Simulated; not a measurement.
# AgS4Fe2, a composed functional: a self-consistent calculation at fixed positions

Program: an electronic-structure code (development build), plane waves with its own PAW datasets. The cell is a crystal's, with a point defect. It was generated, and needn't be a real material.

## Input

Lengths are in Å, energies in eV and positions fractional. Keys for the starting density, mixing and convergence are left out.

```yaml
crystal:
  lattice:
    - [0.004221, 5.800737, -0.01876]
    - [5.786772, 0.004221, -0.008798]
    - [2.903502, 2.919549, -5.268973]
  atoms:
    - { symbol: Ag, position: [0.71655, 0.213933, 0.532127] }
    - { symbol: S, position: [0.334948, 0.419222, 0.769061] }
    - { symbol: S, position: [0.63109, 0.117778, 0.23225] }
    - { symbol: S, position: [0.868259, 0.837099, 0.71686] }
    - { symbol: S, position: [0.197688, 0.631309, 0.232] }
    - { symbol: Fe, position: [0.497531, 0.499873, 0.010556] }
    - { symbol: Fe, position: [0.270542, 0.798345, 0.462956] }
kpoints:
  mp_grid: { grid: [4, 4, 4], shift: [0.0, 0.5, 0.0] }
magnetization:
  spin_polarized: false
scf:
  occupations: { method: fermi_dirac }
  lower_state_search: "off"
hamiltonian:
  pseudopotentials: { kind: paw }
  xc: { exchange: { pbe: 0.57, rpw86: 0.43 }, correlation: lyp }
total_charge: 1
basis:
  ecutwfc: 420
```

## Result

- Free energy: -20234.2029 eV per cell, -2890.6004 eV per atom (its zero depends on the PAW datasets)
- Energy extrapolated to zero smearing: -20234.0714 eV per cell
- Valence electrons: 74
- k-points at the start of the run: 32
- Spin: not polarised

Electrons near each atom are the smooth valence density's integral over a sphere (radii in Å: Ag 1.40, S 1.32, Fe 1.40). The spheres may overlap, only waves up to 11 Å⁻¹ are summed, and the values aren't ionic charges.

| Atom | Electrons |
|---|---|
| Ag 1 | 17.88 |
| S 2 | 5.02 |
| S 3 | 5.15 |
| S 4 | 5.21 |
| S 5 | 5.18 |
| Fe 6 | 15.58 |
| Fe 7 | 15.53 |

Long-wave Fourier components of the smooth valence density, as its integral over the cell times exp(-iG·r), in electrons:

| h k l | d, Å | Re | Im |
|---|---|---|---|
| 0 0 1 | 5.255 | -15.0 | -0.93 |
| 1 0 1 | 5.093 | -16.5 | -0.60 |
| 0 1 1 | 5.076 | -17.4 | 0.35 |
| 1 0 0 | 5.065 | -19.9 | 0.30 |
| 0 1 0 | 5.063 | -7.37 | -0.56 |
| 1 1 1 | 4.100 | -14.1 | -3.74 |
| 1 -1 0 | 4.094 | -14.9 | 1.26 |
| 1 1 2 | 3.243 | 37.8 | -11.1 |
| 1 -1 1 | 3.233 | 35.1 | 12.4 |
| 1 -1 -1 | 3.226 | 35.1 | -7.49 |
| 1 1 0 | 3.222 | 35.0 | 11.8 |
| 1 0 2 | 3.007 | -3.30 | 3.11 |
| 0 1 2 | 3.001 | -13.2 | -1.70 |
| 0 1 -1 | 2.993 | -22.1 | 1.45 |

This state isn't known to be the ground state.
